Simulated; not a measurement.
# K4Sc2F12Na2, PBE: a self-consistent calculation at fixed positions

Program: an electronic-structure code (development build), plane waves with its own PAW datasets. The cell is a slab in vacuum. It was generated, and needn't be a real material.

## Input

Lengths are in Å, energies in eV and positions fractional. Keys for the starting density, mixing and convergence are left out.

```yaml
crystal:
  lattice:
    - [6.070337, 0.0, 0.0]
    - [-2.993266, -5.247084, 0.0]
    - [0.0, 0.0, 21.534478]
  atoms:
    - { symbol: K, position: [0.346272, 0.611967, 0.080562] }
    - { symbol: K, position: [0.713135, 0.329806, 0.32638] }
    - { symbol: K, position: [0.090155, 0.988843, 0.188063] }
    - { symbol: K, position: [0.38648, 0.621827, 0.425355] }
    - { symbol: Sc, position: [0.018862, 0.932023, 0.014108] }
    - { symbol: Sc, position: [0.353486, 0.612811, 0.259613] }
    - { symbol: F, position: [0.373409, 0.108204, 0.076506] }
    - { symbol: F, position: [0.706905, 0.773431, 0.316826] }
    - { symbol: F, position: [0.895571, 0.148475, 0.073768] }
    - { symbol: F, position: [0.224343, 0.802464, 0.305903] }
    - { symbol: F, position: [0.036448, 0.46729, 0.204948] }
    - { symbol: F, position: [0.381288, 0.148601, 0.422293] }
    - { symbol: F, position: [0.506599, 0.498229, 0.202384] }
    - { symbol: F, position: [0.85655, 0.135289, 0.4244] }
    - { symbol: F, position: [0.510473, 0.946391, 0.20561] }
    - { symbol: F, position: [0.890594, 0.629373, 0.431898] }
    - { symbol: F, position: [0.909435, 0.611541, 0.078112] }
    - { symbol: F, position: [0.213528, 0.295081, 0.314999] }
    - { symbol: Na, position: [0.731763, 0.303723, 0.145354] }
    - { symbol: Na, position: [0.006434, 0.968881, 0.380745] }
kpoints:
  mp_grid: { grid: [4, 4, 1], shift: [0.5, 0.0, 0.0] }
magnetization:
  spin_polarized: false
scf:
  occupations: { method: fermi_dirac }
  lower_state_search: "off"
hamiltonian:
  pseudopotentials: { kind: paw }
  xc: pbe
basis:
  ecutwfc: 420
```

## Result

- Free energy: -23115.0392 eV per cell, -1155.7520 eV per atom (its zero depends on the PAW datasets)
- Energy extrapolated to zero smearing: -23114.7729 eV per cell
- Valence electrons: 160
- k-points at the start of the run: 8
- Spin: not polarised

Electrons near each atom are the smooth valence density's integral over a sphere (radii in Å: K 1.40, Sc 1.40, F 0.96, Na 1.40). The spheres may overlap, only waves up to 11 Å⁻¹ are summed, and the values aren't ionic charges.

| Atom | Electrons |
|---|---|
| K 1 | 7.80 |
| K 2 | 7.82 |
| K 3 | 7.80 |
| K 4 | 7.79 |
| Sc 5 | 9.26 |
| Sc 6 | 10.26 |
| F 7 | 6.64 |
| F 8 | 6.69 |
| F 9 | 6.65 |
| F 10 | 6.71 |
| F 11 | 6.73 |
| F 12 | 6.53 |
| F 13 | 6.75 |
| F 14 | 6.56 |
| F 15 | 6.71 |
| F 16 | 6.53 |
| F 17 | 6.66 |
| F 18 | 6.70 |
| Na 19 | 8.53 |
| Na 20 | 8.92 |

Long-wave Fourier components of the smooth valence density, as its integral over the cell times exp(-iG·r), in electrons:

| h k l | d, Å | Re | Im |
|---|---|---|---|
| 0 0 1 | 21.535 | 5.58 | -108 |
| 0 0 2 | 10.767 | -10.9 | 3.39 |
| 0 0 3 | 7.178 | 10.4 | -33.5 |
| 0 0 4 | 5.384 | -9.93 | -0.74 |
| 1 0 0 | 5.273 | 9.74 | -7.22 |
| 0 1 0 | 5.247 | 1.86 | 3.42 |
| 1 -1 0 | 5.236 | 4.49 | -1.27 |
| 1 0 1 | 5.121 | -1.06 | 0.14 |
| 1 0 -1 | 5.121 | 12.7 | -2.35 |
| 0 1 1 | 5.098 | 5.01 | 3.68 |
| 0 1 -1 | 5.098 | 0.73 | -7.38 |
| 1 -1 1 | 5.088 | -0.93 | -3.21 |
| 1 -1 -1 | 5.088 | -9.08 | -5.93 |
| 1 0 2 | 4.735 | 18.3 | 10.1 |

This state isn't known to be the ground state.
